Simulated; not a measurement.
# OBH, PBE: a self-consistent calculation at fixed positions

Program: an electronic-structure code (development build), plane waves with its own PAW datasets. The system is an isolated atom, molecule or cluster in a periodic box.

## Input

Lengths are in Å, energies in eV and positions fractional. Keys for the starting density, mixing and convergence are left out.

```yaml
crystal:
  lattice:
    - [11.199878, 0.0, 0.0]
    - [0.0, 10.869516, 0.0]
    - [0.0, 0.0, 12.119984]
  atoms:
    - { symbol: O, position: [0.55002692, 0.536350651, 0.415812749] }
    - { symbol: B, position: [0.495334557, 0.497372271, 0.507231643] }
    - { symbol: H, position: [0.44997308, 0.463649349, 0.584187251] }
kpoints:
  mp_grid: { grid: [1, 1, 1], shift: [0.0, 0.0, 0.0] }
magnetization:
  spin_polarized: false
scf:
  occupations: { method: fixed }
  lower_state_search: "off"
hamiltonian:
  pseudopotentials: { kind: paw }
  xc: pbe
basis:
  ecutwfc: 420
```

## Result

- Free energy: -738.4239 eV per cell, -246.1413 eV per atom (its zero depends on the PAW datasets)
- Valence electrons: 10
- k-points at the start of the run: 1
- Spin: not polarised

Electrons near each atom are the smooth valence density's integral over a sphere (radii in Å: O 0.95, B 1.15, H 0.66). The spheres may overlap, only waves up to 11 Å⁻¹ are summed, and the values aren't ionic charges.

| Atom | Electrons |
|---|---|
| O 1 | 5.65 |
| B 2 | 3.67 |
| H 3 | 0.81 |

Long-wave Fourier components of the smooth valence density, as its integral over the cell times exp(-iG·r), in electrons:

| h k l | d, Å | Re | Im |
|---|---|---|---|
| 0 0 1 | 12.120 | -8.71 | -2.58 |
| 1 0 0 | 11.200 | -9.29 | 1.57 |
| 0 1 0 | 10.870 | -9.44 | 1.16 |
| 1 0 1 | 8.226 | 9.19 | 1.06 |
| 1 0 -1 | 8.226 | 7.00 | -3.70 |
| 0 1 1 | 8.092 | 9.02 | 1.46 |
| 0 1 -1 | 8.092 | 7.42 | -3.41 |
| 1 1 0 | 7.800 | 8.29 | -2.55 |
| 1 -1 0 | 7.800 | 9.26 | -0.41 |
| 1 1 1 | 6.559 | -9.01 | 0.07 |
| 1 1 -1 | 6.559 | -5.46 | 4.21 |
| 1 -1 1 | 6.559 | -8.36 | -2.08 |
| 1 -1 -1 | 6.559 | -7.77 | 2.76 |
| 0 0 2 | 6.060 | 5.44 | 4.12 |

This state isn't known to be the ground state.
